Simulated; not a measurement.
# FeF6Rb2Na, PBE: a self-consistent calculation at fixed positions

Program: an electronic-structure code (development build), plane waves with its own PAW datasets. The cell is strained, with displaced atoms. It was generated, and needn't be a real material.

## Input

Lengths are in Å, energies in eV and positions fractional. Keys for the starting density, mixing and convergence are left out.

```yaml
crystal:
  lattice:
    - [0.027525, 4.211922, 4.238082]
    - [4.270841, -0.007301, 4.272908]
    - [4.274484, 4.250391, -0.010944]
  atoms:
    - { symbol: Fe, position: [0.033648, 0.000975, 0.997327], spin: 4.0 }
    - { symbol: F, position: [0.731101, 0.269501, 0.221737] }
    - { symbol: F, position: [0.201182, 0.810619, 0.215267] }
    - { symbol: F, position: [0.240167, 0.778668, 0.751362] }
    - { symbol: F, position: [0.734737, 0.234738, 0.757929] }
    - { symbol: F, position: [0.233235, 0.217818, 0.769845] }
    - { symbol: F, position: [0.808686, 0.75954, 0.201416] }
    - { symbol: Rb, position: [0.222377, 0.24536, 0.259338] }
    - { symbol: Rb, position: [0.756508, 0.763625, 0.719744] }
    - { symbol: Na, position: [0.525252, 0.537252, 0.473796] }
kpoints:
  mp_grid: { grid: [4, 4, 4], shift: [0.5, 0.5, 0.0] }
magnetization:
  spin_polarized: true
scf:
  occupations: { method: fermi_dirac }
hamiltonian:
  pseudopotentials: { kind: paw }
  xc: pbe
basis:
  ecutwfc: 420
```

## Result

- Free energy: -17359.8429 eV per cell, -1735.9843 eV per atom (its zero depends on the PAW datasets)
- Energy extrapolated to zero smearing: -17359.8414 eV per cell
- Valence electrons: 85
- k-points at the start of the run: 32
- Spin: collinear
- Total spin moment of the cell: about 5.0 μB

Electrons near each atom are the smooth valence density's integral over a sphere (radii in Å: Fe 1.40, F 0.96, Rb 1.40, Na 1.40). The spheres may overlap, only waves up to 11 Å⁻¹ are summed, and the values aren't ionic charges. The spin moments are the program's own, from other spheres that don't overlap.

| Atom | Electrons | Spin moment, μB |
|---|---|---|
| Fe 1 | 16.76 | 3.51 |
| F 2 | 6.69 | 0.10 |
| F 3 | 6.84 | 0.19 |
| F 4 | 6.71 | 0.11 |
| F 5 | 6.69 | 0.05 |
| F 6 | 6.75 | 0.16 |
| F 7 | 6.72 | 0.09 |
| Rb 8 | 7.47 | 0.00 |
| Rb 9 | 7.47 | 0.00 |
| Na 10 | 8.52 | 0.00 |

Long-wave Fourier components of the smooth valence density, as its integral over the cell times exp(-iG·r), in electrons:

| h k l | d, Å | Re | Im |
|---|---|---|---|
| 0 0 1 | 4.930 | 9.96 | -0.57 |
| 0 1 0 | 4.924 | 11.8 | 1.19 |
| 1 1 1 | 4.913 | 9.08 | -0.69 |
| 1 0 0 | 4.870 | 10.8 | -1.44 |
| 1 1 0 | 4.261 | 21.3 | -5.39 |
| 0 1 1 | 4.259 | 21.0 | 1.33 |
| 1 0 1 | 4.234 | 21.7 | -5.79 |
| 1 2 1 | 3.021 | 14.6 | -4.30 |
| 0 1 -1 | 3.020 | 15.9 | -3.70 |
| 1 1 2 | 3.014 | 15.5 | -3.38 |
| 1 0 -1 | 3.004 | 15.5 | -1.22 |
| 1 -1 0 | 2.992 | 16.0 | -9.38 |
| 2 1 1 | 2.987 | 14.8 | -7.03 |
| 1 2 0 | 2.578 | 3.06 | 0.79 |

This state isn't known to be the ground state.
